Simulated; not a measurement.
# H2Sn4Te2Ca2Pd4Sc2, a composed functional: a self-consistent calculation at fixed positions

Program: an electronic-structure code (development build), plane waves with its own PAW datasets. The cell is a stack of two films. It was generated, and needn't be a real material.

## Input

Lengths are in Å, energies in eV and positions fractional. Keys for the starting density, mixing and convergence are left out.

```yaml
crystal:
  lattice:
    - [4.594135, 0.058689, 0.090568]
    - [2.347892, 4.025707, 0.032256]
    - [0.362936, -0.060285, 18.98233]
  atoms:
    - { symbol: H, position: [0.450647, 0.47712, 0.222459] }
    - { symbol: H, position: [0.444584, 0.506332, 0.517595] }
    - { symbol: Sn, position: [0.074618, 0.222543, 0.062443] }
    - { symbol: Sn, position: [0.049318, 0.205255, 0.355499] }
    - { symbol: Te, position: [0.45134, 0.484272, 0.11572] }
    - { symbol: Te, position: [0.476633, 0.502697, 0.406574] }
    - { symbol: Ca, position: [0.796835, 0.801052, 0.223492] }
    - { symbol: Ca, position: [0.785388, 0.856649, 0.509278] }
    - { symbol: Sn, position: [0.814423, 0.37623, 0.756727] }
    - { symbol: Sn, position: [0.149949, 0.688141, 0.954706] }
    - { symbol: Pd, position: [0.461052, 0.009682, 0.709841] }
    - { symbol: Pd, position: [0.785729, 0.389509, 0.902874] }
    - { symbol: Pd, position: [0.786288, 0.352957, 0.603726] }
    - { symbol: Pd, position: [0.117374, 0.720988, 0.815001] }
    - { symbol: Sc, position: [0.142237, 0.682787, 0.655866] }
    - { symbol: Sc, position: [0.452125, 0.06675, 0.854937] }
kpoints:
  mp_grid: { grid: [5, 5, 1], shift: [0.0, 0.0, 0.5] }
magnetization:
  spin_polarized: false
scf:
  occupations: { method: fermi_dirac, width: 0.0106 }
  lower_state_search: "off"
hamiltonian:
  pseudopotentials: { kind: paw }
  xc: { exchange: { rpbe: 0.4, pbe: 0.6 }, correlation: lyp }
basis:
  ecutwfc: 420
```

## Result

- Free energy: -73896.8043 eV per cell, -4618.5503 eV per atom (its zero depends on the PAW datasets)
- Energy extrapolated to zero smearing: -73896.8023 eV per cell
- Valence electrons: 204
- k-points at the start of the run: 13
- Spin: not polarised

Electrons near each atom are the smooth valence density's integral over a sphere (radii in Å: H 0.66, Sn 1.40, Te 1.40, Ca 1.40, Pd 1.40, Sc 1.40). The spheres may overlap, only waves up to 11 Å⁻¹ are summed, and the values aren't ionic charges.

| Atom | Electrons |
|---|---|
| H 1 | 0.63 |
| H 2 | 0.61 |
| Sn 3 | 12.34 |
| Sn 4 | 12.43 |
| Te 5 | 14.29 |
| Te 6 | 14.36 |
| Ca 7 | 8.35 |
| Ca 8 | 8.46 |
| Sn 9 | 12.42 |
| Sn 10 | 12.37 |
| Pd 11 | 17.40 |
| Pd 12 | 17.41 |
| Pd 13 | 17.29 |
| Pd 14 | 17.45 |
| Sc 15 | 9.53 |
| Sc 16 | 9.66 |

Long-wave Fourier components of the smooth valence density, as its integral over the cell times exp(-iG·r), in electrons:

| h k l | d, Å | Re | Im |
|---|---|---|---|
| 0 0 1 | 18.971 | 11.4 | 44.4 |
| 0 0 2 | 9.486 | -10.7 | 10.2 |
| 0 0 3 | 6.324 | 1.67 | -15.0 |
| 0 0 4 | 4.743 | -31.6 | 2.59 |
| 1 1 0 | 4.025 | 24.4 | -10.6 |
| 0 1 0 | 3.995 | -28.7 | -9.83 |
| 1 1 1 | 3.962 | 3.51 | -0.20 |
| 1 0 0 | 3.937 | 8.18 | 7.09 |
| 0 1 -1 | 3.915 | -1.82 | -3.22 |
| 1 1 -1 | 3.913 | -0.35 | 5.94 |
| 0 1 1 | 3.904 | -11.6 | 6.29 |
| 1 0 1 | 3.884 | 3.27 | -11.3 |
| 1 0 -1 | 3.827 | 14.9 | -21.7 |
| 0 0 5 | 3.794 | -2.36 | 2.96 |

This state isn't known to be the ground state.
